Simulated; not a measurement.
# Ag2F8Au2, a composed functional: a self-consistent calculation at fixed positions

Program: an electronic-structure code (development build), plane waves with its own PAW datasets. The cell is a known structure type with other elements put in, at an estimated volume, with no exact symmetry. It was generated, and needn't be a real material.

## Input

Lengths are in Å, energies in eV and positions fractional. Keys for the starting density, mixing and convergence are left out.

```yaml
crystal:
  lattice:
    - [-0.02327784, 5.47832644, -0.01199724]
    - [5.64804465, -0.02327784, -0.16267292]
    - [2.96430675, 2.73872847, -5.3631581]
  atoms:
    - { symbol: Ag, position: [0.251078, 0.23195, 0.527806] }
    - { symbol: Ag, position: [0.760482, 0.735853, 0.504065] }
    - { symbol: F, position: [0.524571, 0.010672, 0.278446] }
    - { symbol: F, position: [0.030983, 0.215478, 0.23839] }
    - { symbol: F, position: [0.220157, 0.712537, 0.2228] }
    - { symbol: F, position: [0.679649, 0.537325, 0.248361] }
    - { symbol: F, position: [0.929029, 0.801094, 0.759932] }
    - { symbol: F, position: [0.428609, 0.950576, 0.76908] }
    - { symbol: F, position: [0.286816, 0.442602, 0.738403] }
    - { symbol: F, position: [0.784594, 0.310606, 0.759201] }
    - { symbol: Au, position: [0.491574, 0.008582, 0.989335] }
    - { symbol: Au, position: [0.020889, 0.503224, 0.968048] }
kpoints:
  mp_grid: { grid: [4, 4, 4], shift: [0.0, 0.5, 0.0] }
magnetization:
  spin_polarized: false
scf:
  occupations: { method: fermi_dirac }
  lower_state_search: "off"
hamiltonian:
  pseudopotentials: { kind: paw }
  xc: { exchange: r2scan, correlation: pbesol }
basis:
  ecutwfc: 500
```

## Result

- Free energy: -48060.3282 eV per cell, -4005.0274 eV per atom (its zero depends on the PAW datasets)
- Energy extrapolated to zero smearing: -48060.3280 eV per cell
- Valence electrons: 132
- k-points at the start of the run: 32
- Spin: not polarised

Electrons near each atom are the smooth valence density's integral over a sphere (radii in Å: Ag 1.40, F 0.96, Au 1.40). The spheres may overlap, only waves up to 11 Å⁻¹ are summed, and the values aren't ionic charges.

| Atom | Electrons |
|---|---|
| Ag 1 | 17.88 |
| Ag 2 | 17.84 |
| F 3 | 6.71 |
| F 4 | 6.82 |
| F 5 | 6.88 |
| F 6 | 6.69 |
| F 7 | 6.81 |
| F 8 | 6.84 |
| F 9 | 6.83 |
| F 10 | 6.84 |
| Au 11 | 18.93 |
| Au 12 | 18.65 |

Long-wave Fourier components of the smooth valence density, as the integral over the cell of the density times exp(-iG·r), in electrons:

| h k l | d, Å | Re | Im |
|---|---|---|---|
| 0 0 1 | 5.269 | 0.21 | 7.44 |
| 0 1 1 | 5.097 | 3.21 | -1.68 |
| 1 0 1 | 4.870 | 2.43 | -0.05 |
| 0 1 0 | 4.858 | 0.16 | 0.40 |
| 1 0 0 | 4.851 | -0.87 | -3.52 |
| 1 -1 0 | 3.947 | -8.60 | -3.53 |
| 1 1 1 | 3.913 | -9.05 | -5.58 |
| 1 -1 -1 | 3.216 | -53.6 | 2.56 |
| 1 1 2 | 3.209 | -49.4 | -1.54 |
| 1 -1 1 | 3.104 | -47.0 | 3.80 |
| 1 1 0 | 3.079 | -49.2 | -3.35 |
| 0 1 2 | 3.062 | -1.72 | 0.72 |
| 1 0 2 | 2.963 | -5.28 | -1.28 |
| 1 0 -1 | 2.951 | -1.28 | -5.55 |

This state isn't known to be the ground state.
